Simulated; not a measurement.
# F6Rb2K, a composed functional: a self-consistent calculation at fixed positions

Program: an electronic-structure code (development build), plane waves with its own PAW datasets. The cell is a crystal's, with a point defect. It was generated, and needn't be a real material.

## Input

Lengths are in Å, energies in eV and positions fractional. Keys for the starting density, mixing and convergence are left out.

```yaml
crystal:
  lattice:
    - [0.01661, 6.390973, -0.001302]
    - [6.367441, 0.01661, -0.031305]
    - [3.214194, 3.204713, -4.509623]
  atoms:
    - { symbol: F, position: [0.217627, 0.193714, 0.549869] }
    - { symbol: F, position: [0.781922, 0.76157, 0.436574] }
    - { symbol: F, position: [0.224696, 0.238201, 0.988407] }
    - { symbol: F, position: [0.244875, 0.760631, 0.953786] }
    - { symbol: F, position: [0.787624, 0.818797, 0.959769] }
    - { symbol: F, position: [0.846729, 0.212056, 0.002593] }
    - { symbol: Rb, position: [0.242677, 0.74144, 0.543841] }
    - { symbol: Rb, position: [0.747448, 0.189234, 0.566116] }
    - { symbol: K, position: [0.523592, 0.533795, 0.950075] }
kpoints:
  mp_grid: { grid: [4, 4, 4], shift: [0.0, 0.5, 0.5] }
magnetization:
  spin_polarized: false
scf:
  occupations: { method: fermi_dirac }
  lower_state_search: "off"
hamiltonian:
  pseudopotentials: { kind: paw }
  xc:
    exchange: { pbe: { weight: 1.0, kappa: 1.036, mu: 0.1886 } }
    correlation: { pbe: { weight: 1.0, beta: 0.0516 } }
total_charge: 1
basis:
  ecutwfc: 420
```

## Result

- Free energy: -12886.5762 eV per cell, -1431.8418 eV per atom (its zero depends on the PAW datasets)
- Energy extrapolated to zero smearing: -12886.1560 eV per cell
- Valence electrons: 68
- k-points at the start of the run: 32
- Spin: not polarised

Electrons near each atom are the smooth valence density's integral over a sphere (radii in Å: F 0.96, Rb 1.40, K 1.40). The spheres may overlap, only waves up to 11 Å⁻¹ are summed, and the values aren't ionic charges.

| Atom | Electrons |
|---|---|
| F 1 | 6.39 |
| F 2 | 6.42 |
| F 3 | 6.40 |
| F 4 | 6.45 |
| F 5 | 6.42 |
| F 6 | 6.35 |
| Rb 7 | 7.43 |
| Rb 8 | 7.44 |
| K 9 | 7.93 |

Long-wave Fourier components of the smooth valence density, as its integral over the cell times exp(-iG·r), in electrons:

| h k l | d, Å | Re | Im |
|---|---|---|---|
| 0 1 1 | 5.220 | -4.35 | -0.19 |
| 1 0 1 | 5.209 | 1.21 | -1.52 |
| 1 0 0 | 5.207 | 2.29 | -0.25 |
| 0 1 0 | 5.171 | 3.09 | 2.03 |
| 1 1 1 | 4.522 | 7.03 | 3.05 |
| 1 -1 0 | 4.499 | 9.33 | 6.71 |
| 0 0 1 | 4.493 | 7.75 | 9.38 |
| 1 1 2 | 3.199 | 2.23 | -5.29 |
| 2 0 1 | 3.196 | 7.39 | 0.46 |
| 1 -1 -1 | 3.190 | 5.69 | 6.87 |
| 0 2 1 | 3.184 | 4.11 | 2.40 |
| 1 1 0 | 3.176 | 4.48 | -1.15 |
| 1 -1 1 | 3.169 | 3.84 | 3.89 |
| 2 1 2 | 2.731 | -1.13 | -2.22 |

This state isn't known to be the ground state.
